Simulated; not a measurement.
# F2La2S2, PBE: a self-consistent calculation at fixed positions

Program: an electronic-structure code (development build), plane waves with its own PAW datasets. The cell is strained, with displaced atoms. It was generated, and needn't be a real material.

## Input

Lengths are in Å, energies in eV and positions fractional. Keys for the starting density, mixing and convergence are left out.

```yaml
crystal:
  lattice:
    - [4.125506, 0.015003, -0.018437]
    - [0.015003, 4.045681, -0.00674]
    - [-0.031808, -0.011628, 6.977924]
  atoms:
    - { symbol: F, position: [0.753912, 0.256078, 0.992312] }
    - { symbol: F, position: [0.266774, 0.745819, 0.002945] }
    - { symbol: La, position: [0.267934, 0.253543, 0.222618] }
    - { symbol: La, position: [0.747527, 0.731428, 0.763496] }
    - { symbol: S, position: [0.243438, 0.258134, 0.650979] }
    - { symbol: S, position: [0.744931, 0.749491, 0.343803] }
kpoints:
  mp_grid: { grid: [4, 5, 3], shift: [0.5, 0.5, 0.0] }
magnetization:
  spin_polarized: false
scf:
  occupations: { method: methfessel_paxton, width: 0.0169 }
  lower_state_search: "off"
hamiltonian:
  pseudopotentials: { kind: paw }
  xc: pbe
basis:
  ecutwfc: 420
```

## Result

- Free energy: -15934.0528 eV per cell, -2655.6755 eV per atom (its zero depends on the PAW datasets)
- Energy extrapolated to zero smearing: -15934.0528 eV per cell
- Valence electrons: 48
- k-points at the start of the run: 30
- Spin: not polarised

Electrons near each atom are the smooth valence density's integral over a sphere (radii in Å: F 0.96, La 1.40, S 1.32). The spheres may overlap, only waves up to 11 Å⁻¹ are summed, and the values aren't ionic charges.

| Atom | Electrons |
|---|---|
| F 1 | 6.71 |
| F 2 | 6.71 |
| La 3 | 8.10 |
| La 4 | 8.11 |
| S 5 | 5.39 |
| S 6 | 5.39 |

Long-wave Fourier components of the smooth valence density, as its integral over the cell times exp(-iG·r), in electrons:

| h k l | d, Å | Re | Im |
|---|---|---|---|
| 0 0 1 | 6.978 | 9.61 | 0.20 |
| 1 0 0 | 4.125 | -1.26 | 0.07 |
| 0 1 0 | 4.046 | -1.46 | -0.03 |
| 1 0 -1 | 3.565 | 4.21 | -1.05 |
| 1 0 1 | 3.537 | -5.38 | 0.40 |
| 0 1 -1 | 3.505 | 3.59 | 0.28 |
| 0 1 1 | 3.495 | -4.26 | -0.96 |
| 0 0 2 | 3.489 | -0.35 | -0.57 |
| 1 1 0 | 2.899 | -1.81 | -0.82 |
| 1 -1 0 | 2.878 | 1.72 | 0.24 |
| 1 1 -1 | 2.686 | 11.1 | -0.82 |
| 1 0 -2 | 2.676 | 6.30 | -0.27 |
| 1 1 1 | 2.669 | 12.6 | -0.52 |
| 1 -1 -1 | 2.664 | -11.7 | 0.53 |

This state isn't known to be the ground state.
